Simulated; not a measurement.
# Pb2Al4C8, a composed functional: a self-consistent calculation at fixed positions

Program: an electronic-structure code (development build), plane waves with its own PAW datasets. The cell is a known structure type with other elements put in, at an estimated volume. It was generated, and needn't be a real material.

## Input

Lengths are in Å, energies in eV and positions fractional. Keys for the starting density, mixing and convergence are left out.

```yaml
crystal:
  lattice:
    - [-8.449105, 0.0, 0.0]
    - [0.0, 0.0, 5.064668]
    - [0.0, 4.612144, 2.532334]
  atoms:
    - { symbol: Pb, position: [0.75, 0.9704, 0.0598] }
    - { symbol: Pb, position: [0.25, 0.0302, 0.9402] }
    - { symbol: Al, position: [0.9459, 0.361, 0.3434] }
    - { symbol: Al, position: [0.0541, 0.7044, 0.6566] }
    - { symbol: Al, position: [0.5541, 0.361, 0.3434] }
    - { symbol: Al, position: [0.4459, 0.7044, 0.6566] }
    - { symbol: C, position: [0.9436, 0.9969, 0.3816] }
    - { symbol: C, position: [0.0564, 0.3785, 0.6184] }
    - { symbol: C, position: [0.5564, 0.9969, 0.3816] }
    - { symbol: C, position: [0.4436, 0.3785, 0.6184] }
    - { symbol: C, position: [0.0, 0.6412, 0.0] }
    - { symbol: C, position: [0.5, 0.6412, 0.0] }
    - { symbol: C, position: [0.75, 0.4678, 0.3698] }
    - { symbol: C, position: [0.25, 0.8376, 0.6302] }
kpoints:
  mp_grid: { grid: [2, 4, 4], shift: [0.5, 0.0, 0.5] }
magnetization:
  spin_polarized: false
scf:
  occupations: { method: fermi_dirac }
  lower_state_search: "off"
hamiltonian:
  pseudopotentials: { kind: paw }
  xc: { exchange: r2scan, correlation: pbe }
basis:
  ecutwfc: 500
```

## Result

- Free energy: -27979.6497 eV per cell, -1998.5464 eV per atom (its zero depends on the PAW datasets)
- Energy extrapolated to zero smearing: -27979.4964 eV per cell
- Valence electrons: 72
- k-points at the start of the run: 6
- Spin: not polarised

Electrons near each atom are the smooth valence density's integral over a sphere (radii in Å: Pb 1.40, Al 1.40, C 1.06). The spheres may overlap, only waves up to 11 Å⁻¹ are summed, and the values aren't ionic charges.

| Atom | Electrons |
|---|---|
| Pb 1 | 11.97 |
| Pb 2 | 11.97 |
| Al 3 | 4.50 |
| Al 4 | 4.50 |
| Al 5 | 4.50 |
| Al 6 | 4.50 |
| C 7 | 3.79 |
| C 8 | 3.79 |
| C 9 | 3.79 |
| C 10 | 3.79 |
| C 11 | 3.76 |
| C 12 | 3.76 |
| C 13 | 3.82 |
| C 14 | 3.82 |

Long-wave Fourier components of the smooth valence density, as its integral over the cell times exp(-iG·r), in electrons:

| h k l | d, Å | Re | Im |
|---|---|---|---|
| 0 0 1 | 4.612 | 8.20 | 0.00 |
| 0 1 0 | 4.439 | 13.4 | 3.23 |
| 0 1 1 | 4.439 | 13.4 | 3.23 |
| 2 0 0 | 4.225 | -5.84 | 0.00 |
| 1 0 1 | 4.048 | 15.7 | 0.00 |
| 1 0 -1 | 4.048 | -15.7 | 0.00 |
| 1 1 0 | 3.930 | -0.42 | -1.22 |
| 1 1 1 | 3.930 | 0.42 | 1.22 |
| 1 -1 0 | 3.930 | 0.42 | -1.22 |
| 1 -1 -1 | 3.930 | -0.42 | 1.22 |
| 2 0 1 | 3.115 | -12.8 | 0.00 |
| 2 0 -1 | 3.115 | -12.8 | 0.00 |
| 2 1 0 | 3.060 | -16.8 | -0.06 |
| 2 1 1 | 3.060 | -16.8 | -0.06 |

This state isn't known to be the ground state.
